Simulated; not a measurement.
# Ce2Ag2Ge2, PBE with spin-orbit coupling: a self-consistent calculation at fixed positions

Program: an electronic-structure code (development build), plane waves with its own PAW datasets. The cell is strained, with displaced atoms. It was generated, and needn't be a real material.

## Input

Lengths are in Å, energies in eV and positions fractional. Keys for the starting density, mixing and convergence are left out.

```yaml
crystal:
  lattice:
    - [2.30823, 4.032504, -0.007054]
    - [-2.326895, 4.043281, -0.005915]
    - [-0.001932, -0.012706, 7.852164]
  atoms:
    - { symbol: Ce, position: [0.004279, 0.975376, 0.219775] }
    - { symbol: Ce, position: [0.039997, 0.946484, 0.767725] }
    - { symbol: Ag, position: [0.410411, 0.366239, 0.964606] }
    - { symbol: Ag, position: [0.582948, 0.63984, 0.484617] }
    - { symbol: Ge, position: [0.441928, 0.2494, 0.452221] }
    - { symbol: Ge, position: [0.783097, 0.521563, 0.936071] }
kpoints:
  mp_grid: { grid: [5, 5, 3], shift: [0.0, 0.0, 0.5] }
magnetization:
  noncollinear: true
  spin_orbit: true
scf:
  occupations: { method: fermi_dirac }
hamiltonian:
  pseudopotentials: { kind: paw_fr }
  xc: pbe
basis:
  ecutwfc: 420
```

## Result

- Free energy: -36939.1047 eV per cell, -6156.5174 eV per atom (its zero depends on the PAW datasets)
- Energy extrapolated to zero smearing: -36938.8619 eV per cell
- Valence electrons: 90
- k-points at the start of the run: 38
- Spin: spinor wavefunctions, with every site's spin moment under 0.01 μB

Electrons near each atom are the smooth valence density's integral over a sphere (radii in Å: Ce 1.40, Ag 1.40, Ge 1.40). The spheres may overlap, only waves up to 11 Å⁻¹ are summed, and the values aren't ionic charges.

| Atom | Electrons |
|---|---|
| Ce 1 | 9.29 |
| Ce 2 | 9.41 |
| Ag 3 | 18.40 |
| Ag 4 | 18.27 |
| Ge 5 | 13.11 |
| Ge 6 | 13.35 |

Long-wave Fourier components of the smooth valence density, as its integral over the cell times exp(-iG·r), in electrons:

| h k l | d, Å | Re | Im |
|---|---|---|---|
| 0 0 1 | 7.852 | 2.23 | 3.59 |
| 1 1 0 | 4.038 | 10.7 | 1.34 |
| 0 1 0 | 4.028 | -17.5 | -6.11 |
| 1 0 0 | 4.012 | -20.4 | 4.65 |
| 0 0 2 | 3.926 | 32.2 | 22.6 |
| 1 1 -1 | 3.596 | -0.68 | 8.75 |
| 1 1 1 | 3.586 | 4.80 | 8.97 |
| 0 1 -1 | 3.586 | -6.81 | -3.60 |
| 0 1 1 | 3.582 | -9.60 | -14.7 |
| 1 0 -1 | 3.576 | 15.4 | -3.54 |
| 1 0 1 | 3.570 | 12.3 | 1.06 |
| 1 1 -2 | 2.819 | -7.45 | 2.75 |
| 0 1 -2 | 2.813 | -34.9 | 4.50 |
| 1 1 2 | 2.810 | -9.98 | -4.12 |

A later search on this cell and these settings reached a state 7.5 meV per atom lower, so the state above isn't the ground state. An open f shell has many self-consistent states, and a run often ends in a higher one.
